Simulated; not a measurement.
# O4PB, r2SCAN: a self-consistent calculation at fixed positions

Program: an electronic-structure code (development build), plane waves with its own PAW datasets. The cell is a known structure type with other elements put in, then strained and with its atoms displaced. It was generated, and needn't be a real material.

## Input

Lengths are in Å, energies in eV and positions fractional. Keys for the starting density, mixing and convergence are left out.

```yaml
crystal:
  lattice:
    - [0.014166, 4.369941, -0.038659]
    - [4.196216, 0.014166, -0.049943]
    - [2.143293, 2.221547, -3.348502]
  atoms:
    - { symbol: O, position: [0.418481, 0.325045, 0.701259] }
    - { symbol: O, position: [0.712602, 0.151757, 0.273293] }
    - { symbol: O, position: [0.868347, 0.007438, 0.731601] }
    - { symbol: O, position: [0.034836, 0.605076, 0.255738] }
    - { symbol: P, position: [0.024443, 0.015258, 0.974064] }
    - { symbol: B, position: [0.746426, 0.268765, 0.48232] }
kpoints:
  mp_grid: { grid: [5, 5, 5], shift: [0.0, 0.5, 0.0] }
magnetization:
  spin_polarized: false
scf:
  occupations: { method: gaussian, width: 0.0101 }
  lower_state_search: "off"
hamiltonian:
  pseudopotentials: { kind: paw }
  xc: r2scan
basis:
  ecutwfc: 500
```

## Result

- Free energy: -3193.1230 eV per cell, -532.1872 eV per atom (its zero depends on the PAW datasets)
- Energy extrapolated to zero smearing: -3193.1230 eV per cell
- Valence electrons: 32
- k-points at the start of the run: 63
- Spin: not polarised

Electrons near each atom are the smooth valence density's integral over a sphere (radii in Å: O 0.95, P 1.39, B 1.15). The spheres may overlap, only waves up to 11 Å⁻¹ are summed, and the values aren't ionic charges.

| Atom | Electrons |
|---|---|
| O 1 | 6.06 |
| O 2 | 6.03 |
| O 3 | 6.02 |
| O 4 | 6.04 |
| P 5 | 8.15 |
| B 6 | 6.12 |

Long-wave Fourier components of the smooth valence density, as its integral over the cell times exp(-iG·r), in electrons:

| h k l | d, Å | Re | Im |
|---|---|---|---|
| 1 0 1 | 3.674 | 5.56 | -6.24 |
| 1 0 0 | 3.615 | 4.64 | 6.09 |
| 0 1 1 | 3.579 | 5.23 | 7.19 |
| 0 1 0 | 3.505 | 3.36 | -7.09 |
| 0 0 1 | 3.303 | -2.37 | -0.08 |
| 1 1 1 | 3.036 | -0.93 | 0.45 |
| 1 -1 0 | 3.017 | -1.27 | 0.46 |
| 1 1 2 | 2.268 | 0.55 | -10.6 |
| 1 -1 -1 | 2.233 | 1.69 | -11.5 |
| 1 -1 1 | 2.222 | -0.41 | 11.9 |
| 1 1 0 | 2.203 | 3.55 | 11.1 |
| 2 0 1 | 2.185 | -8.20 | 0.37 |
| 0 2 1 | 2.098 | -7.06 | 1.37 |
| 1 0 2 | 1.981 | -3.18 | -1.62 |

This state isn't known to be the ground state.
